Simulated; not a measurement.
# KSb, a composed functional: a self-consistent calculation at fixed positions

Program: an electronic-structure code (development build), plane waves with its own PAW datasets. The cell is a known structure type with other elements put in, at an estimated volume. It was generated, and needn't be a real material.

## Input

Lengths are in Å, energies in eV and positions fractional. Keys for the starting density, mixing and convergence are left out.

```yaml
crystal:
  lattice:
    - [0.0, 3.356873, 3.356873]
    - [3.356873, 0.0, 3.356873]
    - [3.356873, 3.356873, 0.0]
  atoms:
    - { symbol: K, position: [0.0, 0.0, 0.0] }
    - { symbol: Sb, position: [0.5, 0.5, 0.5] }
kpoints:
  mp_grid: { grid: [3, 3, 3], shift: [0, 0, 0] }
magnetization:
  spin_polarized: false
scf:
  occupations: { method: gaussian, width: 0.0171 }
hamiltonian:
  pseudopotentials: { kind: paw }
  xc:
    exchange: pbe
    correlation: pbe
    exx: { coeff: 0.491, omega: 0.185 }
basis:
  ecutwfc: 420
```

## Result

The hybrid ran on the mesh above. Its free energy and density were then corrected to a 5×5×5 mesh, by adding the change that a PBE run showed between the two meshes.

- Free energy: -8030.9372 eV per cell, -4015.4686 eV per atom (its zero depends on the PAW datasets)
- Valence electrons: 24
- k-points at the start of the run: 4
- Spin: not polarised

Electrons near each atom are the smooth valence density's integral over a sphere (radii in Å: K 1.40, Sb 1.40). The spheres may overlap, only waves up to 11 Å⁻¹ are summed, and the values aren't ionic charges.

| Atom | Electrons |
|---|---|
| K 1 | 7.89 |
| Sb 2 | 12.90 |

Long-wave Fourier components of the smooth valence density, as its integral over the cell times exp(-iG·r), in electrons:

| h k l | d, Å | Re | Im |
|---|---|---|---|
| 0 0 1 | 3.876 | -4.49 | 0.00 |
| 0 1 0 | 3.876 | -4.49 | 0.00 |
| 1 0 0 | 3.876 | -4.49 | 0.00 |
| 1 1 1 | 3.876 | -4.49 | 0.00 |
| 0 1 1 | 3.357 | 15.1 | 0.00 |
| 1 0 1 | 3.357 | 15.1 | 0.00 |
| 1 1 0 | 3.357 | 15.1 | 0.00 |
| 0 1 -1 | 2.374 | 11.0 | 0.00 |
| 1 0 -1 | 2.374 | 11.0 | 0.00 |
| 1 1 2 | 2.374 | 11.0 | 0.00 |
| 1 -1 0 | 2.374 | 11.0 | 0.00 |
| 1 2 1 | 2.374 | 11.0 | 0.00 |
| 2 1 1 | 2.374 | 11.0 | 0.00 |
| 0 1 2 | 2.024 | -2.92 | 0.00 |

This state isn't known to be the ground state.
